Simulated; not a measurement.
# NaFeZr2F11, PBE: a self-consistent calculation at fixed positions

Program: an electronic-structure code (development build), plane waves with its own PAW datasets. The cell is a known structure type with other elements put in, then strained and with its atoms displaced. It was generated, and needn't be a real material.

## Input

Lengths are in Å, energies in eV and positions fractional. Keys for the starting density, mixing and convergence are left out.

```yaml
crystal:
  lattice:
    - [4.524195, 3.306988, 0.038028]
    - [4.570656, -3.369646, 0.037818]
    - [3.385297, -0.023941, -6.931286]
  atoms:
    - { symbol: Na, position: [0.002998, 0.991707, 0.998782] }
    - { symbol: Fe, position: [0.00231, 0.961063, 0.504789] }
    - { symbol: Zr, position: [0.523743, 0.512583, 0.76042] }
    - { symbol: Zr, position: [0.477492, 0.497785, 0.234141] }
    - { symbol: F, position: [0.513134, 0.526184, 0.485076] }
    - { symbol: F, position: [0.332338, 0.670849, 0.007546] }
    - { symbol: F, position: [0.677529, 0.335281, 0.994141] }
    - { symbol: F, position: [0.272396, 0.238342, 0.33735] }
    - { symbol: F, position: [0.76837, 0.752789, 0.644696] }
    - { symbol: F, position: [0.30536, 0.265251, 0.902145] }
    - { symbol: F, position: [0.725394, 0.722228, 0.117363] }
    - { symbol: F, position: [0.217809, 0.786669, 0.68946] }
    - { symbol: F, position: [0.174275, 0.772247, 0.330334] }
    - { symbol: F, position: [0.761469, 0.18922, 0.315599] }
    - { symbol: F, position: [0.809942, 0.234482, 0.669768] }
kpoints:
  mp_grid: { grid: [4, 4, 3], shift: [0.5, 0.0, 0.0] }
magnetization:
  spin_polarized: false
scf:
  occupations: { method: methfessel_paxton, width: 0.0468 }
  lower_state_search: "off"
hamiltonian:
  pseudopotentials: { kind: paw }
  xc: pbe
basis:
  ecutwfc: 420
```

## Result

- Free energy: -23242.4351 eV per cell, -1549.4957 eV per atom (its zero depends on the PAW datasets)
- Energy extrapolated to zero smearing: -23242.4351 eV per cell
- Valence electrons: 126
- k-points at the start of the run: 24
- Spin: not polarised

Electrons near each atom are the smooth valence density's integral over a sphere (radii in Å: Na 1.40, Fe 1.40, Zr 1.40, F 0.96). The spheres may overlap, only waves up to 11 Å⁻¹ are summed, and the values aren't ionic charges.

| Atom | Electrons |
|---|---|
| Na 1 | 8.34 |
| Fe 2 | 16.01 |
| Zr 3 | 10.58 |
| Zr 4 | 10.69 |
| F 5 | 6.78 |
| F 6 | 6.81 |
| F 7 | 6.79 |
| F 8 | 6.75 |
| F 9 | 6.80 |
| F 10 | 6.75 |
| F 11 | 6.76 |
| F 12 | 6.75 |
| F 13 | 6.79 |
| F 14 | 6.72 |
| F 15 | 6.74 |

Long-wave Fourier components of the smooth valence density, as its integral over the cell times exp(-iG·r), in electrons:

| h k l | d, Å | Re | Im |
|---|---|---|---|
| 0 0 1 | 6.959 | -6.90 | -1.25 |
| 0 1 0 | 5.210 | -4.90 | 5.66 |
| 1 0 0 | 5.147 | -4.51 | 1.25 |
| 0 1 1 | 4.858 | -13.8 | -4.77 |
| 1 0 1 | 4.806 | -16.6 | 0.64 |
| 1 1 1 | 4.479 | -5.40 | -1.39 |
| 1 1 0 | 4.103 | 53.3 | 4.49 |
| 0 1 -1 | 3.711 | -7.07 | -4.56 |
| 1 0 -1 | 3.689 | -7.94 | -3.40 |
| 1 1 2 | 3.501 | 3.39 | 1.32 |
| 0 0 2 | 3.480 | 7.37 | -0.59 |
| 0 1 2 | 3.348 | 37.0 | 3.77 |
| 1 -1 0 | 3.338 | 33.2 | -6.58 |
| 1 0 2 | 3.331 | 37.1 | -3.32 |

This state isn't known to be the ground state.
